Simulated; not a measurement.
# KNbO3, a composed functional: a self-consistent calculation at fixed positions

Program: an electronic-structure code (development build), plane waves with its own PAW datasets. The cell is strained, with displaced atoms. It was generated, and needn't be a real material.

## Input

Lengths are in Å, energies in eV and positions fractional. Keys for the starting density, mixing and convergence are left out.

```yaml
crystal:
  lattice:
    - [3.872664, 0.076778, -0.037692]
    - [0.075687, 3.8563, -0.000595]
    - [-0.044212, -0.000734, 3.912896]
  atoms:
    - { symbol: K, position: [0.926629, 0.984087, 0.898453] }
    - { symbol: Nb, position: [0.384678, 0.488452, 0.392961], spin: 1.0 }
    - { symbol: O, position: [0.362824, 0.968965, 0.374359] }
    - { symbol: O, position: [0.375099, 0.504989, 0.887236] }
    - { symbol: O, position: [0.870503, 0.528128, 0.382516] }
kpoints:
  mp_grid: { grid: [3, 3, 3], shift: [0, 0, 0] }
magnetization:
  spin_polarized: true
scf:
  occupations: { method: fermi_dirac }
hamiltonian:
  pseudopotentials: { kind: paw }
  xc:
    exchange: pbe
    correlation: pbe
    exx: { coeff: 0.334, omega: 0.22 }
basis:
  ecutwfc: 420
```

## Result

The hybrid ran on the mesh above. Its free energy and density were then corrected to a 5×5×5 mesh, by adding the change that a PBE run showed between the two meshes.

- Free energy: -7800.1102 eV per cell, -1560.0220 eV per atom (its zero depends on the PAW datasets)
- Valence electrons: 40
- k-points at the start of the run: 14
- Spin: collinear, with every site's spin moment under 0.01 μB

Electrons near each atom are the smooth valence density's integral over a sphere (radii in Å: K 1.40, Nb 1.40, O 0.95). The spheres may overlap, only waves up to 11 Å⁻¹ are summed, and the values aren't ionic charges.

| Atom | Electrons |
|---|---|
| K 1 | 8.02 |
| Nb 2 | 12.35 |
| O 3 | 5.91 |
| O 4 | 5.87 |
| O 5 | 5.88 |

Long-wave Fourier components of the smooth valence density, as the integral over the cell of the density times exp(-iG·r), in electrons:

| h k l | d, Å | Re | Im |
|---|---|---|---|
| 0 0 1 | 3.912 | -5.02 | -5.23 |
| 1 0 0 | 3.870 | -4.09 | -6.50 |
| 0 1 0 | 3.854 | -7.21 | 2.12 |
| 1 1 0 | 2.786 | 5.76 | 3.39 |
| 1 0 -1 | 2.781 | 6.31 | -0.86 |
| 0 1 1 | 2.746 | 5.72 | 3.13 |
| 0 1 -1 | 2.745 | 4.75 | -3.84 |
| 1 0 1 | 2.723 | 2.36 | 5.62 |
| 1 -1 0 | 2.679 | 6.07 | 2.04 |
| 1 1 -1 | 2.286 | 9.81 | -0.08 |
| 1 1 1 | 2.254 | 0.93 | 9.34 |
| 1 -1 -1 | 2.225 | 9.36 | -0.06 |
| 1 -1 1 | 2.195 | 0.81 | 9.01 |
| 0 0 2 | 1.956 | 2.32 | 15.1 |

This state isn't known to be the ground state.
